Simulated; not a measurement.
# Sc2Ta2Si2O10, a composed functional: a self-consistent calculation at fixed positions

Program: an electronic-structure code (development build), plane waves with its own PAW datasets. The cell is a known structure type with other elements put in, then strained and with its atoms displaced. It was generated, and needn't be a real material.

## Input

Lengths are in Å, energies in eV and positions fractional. Keys for the starting density, mixing and convergence are left out.

```yaml
crystal:
  lattice:
    - [3.755307, 4.237696, -0.043453]
    - [3.891242, -4.364564, 0.101146]
    - [3.677999, 0.054223, -6.750207]
  atoms:
    - { symbol: Sc, position: [0.326936, 0.704676, 0.237379] }
    - { symbol: Sc, position: [0.675422, 0.299845, 0.756297] }
    - { symbol: Ta, position: [0.00374, 0.995401, 0.999148] }
    - { symbol: Ta, position: [0.990021, 0.000707, 0.501051] }
    - { symbol: Si, position: [0.355008, 0.634227, 0.7336] }
    - { symbol: Si, position: [0.633097, 0.356753, 0.25797] }
    - { symbol: O, position: [0.065956, 0.937735, 0.25567] }
    - { symbol: O, position: [0.93627, 0.075311, 0.742432] }
    - { symbol: O, position: [0.700727, 0.691977, 0.158264] }
    - { symbol: O, position: [0.297066, 0.30077, 0.354853] }
    - { symbol: O, position: [0.269376, 0.281528, 0.855707] }
    - { symbol: O, position: [0.699747, 0.682231, 0.659146] }
    - { symbol: O, position: [0.243013, 0.780083, 0.935191] }
    - { symbol: O, position: [0.225333, 0.73705, 0.580564] }
    - { symbol: O, position: [0.759191, 0.228374, 0.063942] }
    - { symbol: O, position: [0.765356, 0.255016, 0.430949] }
kpoints:
  mp_grid: { grid: [4, 4, 3], shift: [0.0, 0.5, 0.0] }
magnetization:
  spin_polarized: false
scf:
  occupations: { method: cold, width: 0.105 }
  lower_state_search: "off"
hamiltonian:
  pseudopotentials: { kind: paw }
  xc:
    exchange: { pbe: { weight: 1.0, kappa: 1.133, mu: 0.1213 } }
    correlation: lda
basis:
  ecutwfc: 420
```

## Result

- Free energy: -30970.4919 eV per cell, -1935.6557 eV per atom (its zero depends on the PAW datasets)
- Energy extrapolated to zero smearing: -30970.4914 eV per cell
- Valence electrons: 116
- k-points at the start of the run: 24
- Spin: not polarised

Electrons near each atom are the smooth valence density's integral over a sphere (radii in Å: Sc 1.40, Ta 1.40, Si 1.40, O 0.95). The spheres may overlap, only waves up to 11 Å⁻¹ are summed, and the values aren't ionic charges.

| Atom | Electrons |
|---|---|
| Sc 1 | 9.72 |
| Sc 2 | 9.70 |
| Ta 3 | 11.82 |
| Ta 4 | 11.63 |
| Si 5 | 5.05 |
| Si 6 | 5.04 |
| O 7 | 5.82 |
| O 8 | 5.82 |
| O 9 | 5.82 |
| O 10 | 5.80 |
| O 11 | 5.83 |
| O 12 | 5.78 |
| O 13 | 5.70 |
| O 14 | 5.82 |
| O 15 | 5.71 |
| O 16 | 5.76 |

Long-wave Fourier components of the smooth valence density, as its integral over the cell times exp(-iG·r), in electrons:

| h k l | d, Å | Re | Im |
|---|---|---|---|
| 0 0 1 | 6.775 | 0.61 | 0.55 |
| 0 1 0 | 5.421 | 16.0 | -0.72 |
| 0 1 1 | 5.251 | 10.8 | 0.53 |
| 1 0 1 | 5.196 | -7.55 | -0.12 |
| 1 0 0 | 5.191 | 15.2 | 0.01 |
| 1 -1 0 | 4.298 | 12.9 | -0.29 |
| 1 1 1 | 3.820 | -1.55 | -1.85 |
| 1 -1 1 | 3.685 | 0.04 | -1.22 |
| 0 1 -1 | 3.643 | -5.66 | 0.79 |
| 1 -1 -1 | 3.575 | -1.98 | -0.17 |
| 1 0 2 | 3.523 | 32.6 | 0.13 |
| 1 0 -1 | 3.519 | 5.37 | -2.21 |
| 0 1 2 | 3.490 | 34.7 | 0.11 |
| 0 0 2 | 3.388 | -5.16 | -0.64 |

This state isn't known to be the ground state.
